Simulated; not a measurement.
# Sb4Ag2Cl2, r2SCAN: a self-consistent calculation at fixed positions

Program: an electronic-structure code (development build), plane waves with its own PAW datasets. The cell is a known structure type with other elements put in, at an estimated volume. It was generated, and needn't be a real material.

## Input

Lengths are in Å, energies in eV and positions fractional. Keys for the starting density, mixing and convergence are left out.

```yaml
crystal:
  lattice:
    - [4.198617, 0.0, 0.0]
    - [0.0, 4.239953, 0.0]
    - [0.0, 0.0, 10.989386]
  atoms:
    - { symbol: Sb, position: [0.25, 0.25, 0.1793] }
    - { symbol: Sb, position: [0.75, 0.75, 0.8207] }
    - { symbol: Ag, position: [0.25, 0.75, 0.0001] }
    - { symbol: Ag, position: [0.75, 0.25, 0.9999] }
    - { symbol: Cl, position: [0.25, 0.25, 0.7301] }
    - { symbol: Cl, position: [0.75, 0.75, 0.2699] }
    - { symbol: Sb, position: [0.25, 0.75, 0.4955] }
    - { symbol: Sb, position: [0.75, 0.25, 0.5045] }
kpoints:
  mp_grid: { grid: [4, 4, 2], shift: [0.5, 0.5, 0.5] }
magnetization:
  spin_polarized: false
scf:
  occupations: { method: fermi_dirac }
  lower_state_search: "off"
hamiltonian:
  pseudopotentials: { kind: paw }
  xc: r2scan
basis:
  ecutwfc: 500
```

## Result

- Free energy: -43369.8114 eV per cell, -5421.2264 eV per atom (its zero depends on the PAW datasets)
- Energy extrapolated to zero smearing: -43369.7040 eV per cell
- Valence electrons: 112
- k-points at the start of the run: 4
- Spin: not polarised

Electrons near each atom are the smooth valence density's integral over a sphere (radii in Å: Sb 1.40, Ag 1.40, Cl 1.28). The spheres may overlap, only waves up to 11 Å⁻¹ are summed, and the values aren't ionic charges.

| Atom | Electrons |
|---|---|
| Sb 1 | 12.91 |
| Sb 2 | 12.91 |
| Ag 3 | 18.07 |
| Ag 4 | 18.07 |
| Cl 5 | 6.14 |
| Cl 6 | 6.14 |
| Sb 7 | 12.97 |
| Sb 8 | 12.97 |

Long-wave Fourier components of the smooth valence density, as its integral over the cell times exp(-iG·r), in electrons:

| h k l | d, Å | Re | Im |
|---|---|---|---|
| 0 0 1 | 10.989 | 18.8 | 0.00 |
| 0 0 2 | 5.495 | 31.3 | 0.00 |
| 0 1 1 | 3.956 | -9.31 | 0.00 |
| 0 1 -1 | 3.956 | 9.31 | 0.00 |
| 1 0 1 | 3.922 | -10.5 | 0.00 |
| 1 0 -1 | 3.922 | 10.5 | 0.00 |
| 0 0 3 | 3.663 | -8.44 | 0.00 |
| 0 1 2 | 3.357 | -17.9 | 0.00 |
| 0 1 -2 | 3.357 | 17.9 | 0.00 |
| 1 0 2 | 3.336 | -15.7 | 0.00 |
| 1 0 -2 | 3.336 | 15.7 | 0.00 |
| 1 1 0 | 2.983 | 18.0 | 0.00 |
| 1 -1 0 | 2.983 | -18.0 | 0.00 |
| 1 1 1 | 2.879 | 1.04 | 0.00 |

This state isn't known to be the ground state.
